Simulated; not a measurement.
# CsGdS2, B3LYP: a self-consistent calculation at fixed positions

Program: an electronic-structure code (development build), plane waves with its own PAW datasets. The cell is strained, with displaced atoms. It was generated, and needn't be a real material.

## Input

Lengths are in Å, energies in eV and positions fractional. Keys for the starting density, mixing and convergence are left out.

```yaml
crystal:
  lattice:
    - [2.092022, 3.655063, -0.004131]
    - [-2.064064, 3.638922, 0.000866]
    - [-2.08311, 1.203921, 8.130672]
  atoms:
    - { symbol: Cs, position: [0.960871, 0.968448, 0.977425], spin: 0.0 }
    - { symbol: Gd, position: [0.522643, 0.963826, 0.49703], spin: 7.0 }
    - { symbol: S, position: [0.223371, 0.483143, 0.739937], spin: 0.0 }
    - { symbol: S, position: [0.846112, 0.429792, 0.26454], spin: 0.0 }
kpoints:
  mp_grid: { grid: [5, 5, 3], shift: [0, 0, 0] }
magnetization:
  spin_polarized: true
scf:
  occupations: { method: fermi_dirac }
hamiltonian:
  pseudopotentials: { kind: paw }
  xc: b3lyp
basis:
  ecutwfc: 420
```

## Result

- Free energy: -16853.3082 eV per cell, -4213.3270 eV per atom (its zero depends on the PAW datasets)
- Energy extrapolated to zero smearing: -16853.3082 eV per cell
- Valence electrons: 39
- k-points at the start of the run: 38
- Spin: collinear
- Total spin moment of the cell: about 7.0 μB

Electrons near each atom are the smooth valence density's integral over a sphere (radii in Å: Cs 1.40, Gd 1.40, S 1.32). The spheres may overlap, only waves up to 11 Å⁻¹ are summed, and the values aren't ionic charges. The spin moments are the program's own, from other spheres that don't overlap.

| Atom | Electrons | Spin moment, μB |
|---|---|---|
| Cs 1 | 6.77 | 0.00 |
| Gd 2 | 15.39 | 7.01 |
| S 3 | 5.33 | -0.04 |
| S 4 | 5.29 | -0.05 |

Long-wave Fourier components of the smooth valence density, as its integral over the cell times exp(-iG·r), in electrons:

| h k l | d, Å | Re | Im |
|---|---|---|---|
| 0 0 1 | 8.129 | -9.56 | 0.77 |
| 0 0 2 | 4.064 | 9.24 | 2.03 |
| 1 1 0 | 3.607 | -9.57 | 0.69 |
| 1 0 0 | 3.582 | -5.01 | 2.06 |
| 0 1 1 | 3.561 | -8.12 | -1.67 |
| 1 1 1 | 3.493 | 8.32 | 3.10 |
| 1 0 -1 | 3.475 | 8.93 | -0.13 |
| 0 1 0 | 3.450 | 8.64 | 1.56 |
| 1 1 -1 | 3.131 | 19.6 | 2.10 |
| 1 0 1 | 3.111 | 18.5 | -1.27 |
| 0 1 2 | 3.102 | 18.7 | 5.65 |
| 1 1 2 | 2.919 | -5.96 | 0.68 |
| 1 0 -2 | 2.912 | -8.16 | 1.91 |
| 0 1 -1 | 2.894 | -5.80 | -1.53 |

This state isn't known to be the ground state.
